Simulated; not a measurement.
# Na2, a composed functional: a self-consistent calculation at fixed positions

Program: an electronic-structure code (development build), plane waves with its own PAW datasets. The cell is a known structure type with other elements put in, then strained and with its atoms displaced. It was generated, and needn't be a real material.

## Input

Lengths are in Å, energies in eV and positions fractional. Keys for the starting density, mixing and convergence are left out.

```yaml
crystal:
  lattice:
    - [-0.02673, 2.820954, 2.893117]
    - [2.842103, -0.029366, 2.895753]
    - [2.828811, 2.810298, -0.016074]
  atoms:
    - { symbol: Na, position: [0.031607, 0.991063, 0.01165] }
    - { symbol: Na, position: [0.486018, 0.546258, 0.510574] }
kpoints:
  mp_grid: { grid: [3, 3, 3], shift: [0, 0, 0] }
magnetization:
  spin_polarized: false
scf:
  occupations: { method: fermi_dirac }
hamiltonian:
  pseudopotentials: { kind: paw }
  xc: { exchange: pbesol, correlation: pbesol, exx: { coeff: 0.343 } }
basis:
  ecutwfc: 420
```

## Result

The hybrid ran on the mesh above. Its free energy and density were then corrected to a 5×5×6 mesh, by adding the change that a PBEsol run showed between the two meshes.

- Free energy: -2960.0802 eV per cell, -1480.0401 eV per atom (its zero depends on the PAW datasets)
- Valence electrons: 18
- k-points at the start of the run: 14
- Spin: not polarised

Electrons near each atom are the smooth valence density's integral over a sphere (radii in Å: Na 1.40). The spheres may overlap, only waves up to 11 Å⁻¹ are summed, and the values aren't ionic charges.

| Atom | Electrons |
|---|---|
| Na 1 | 8.37 |
| Na 2 | 8.37 |

Long-wave Fourier components of the smooth valence density, as its integral over the cell times exp(-iG·r), in electrons:

| h k l | d, Å | Re | Im |
|---|---|---|---|
| 0 1 0 | 3.320 | 0.28 | 2.33 |
| 1 0 0 | 3.316 | -0.11 | -1.94 |
| 0 0 1 | 3.299 | 0.00 | -0.05 |
| 1 1 1 | 3.275 | 0.09 | 0.35 |
| 1 1 0 | 2.902 | 12.8 | -2.23 |
| 0 1 1 | 2.849 | 12.5 | -2.37 |
| 1 0 1 | 2.830 | 12.6 | -1.59 |
| 1 0 -1 | 2.038 | 10.7 | 0.15 |
| 0 1 -1 | 2.033 | 10.6 | -0.51 |
| 1 2 1 | 2.028 | 9.90 | -3.72 |
| 1 -1 0 | 2.022 | 10.2 | 0.63 |
| 2 1 1 | 2.020 | 10.2 | -3.14 |
| 1 1 2 | 1.994 | 10.1 | -3.27 |
| 1 2 0 | 1.746 | 0.55 | 1.85 |

This state isn't known to be the ground state.
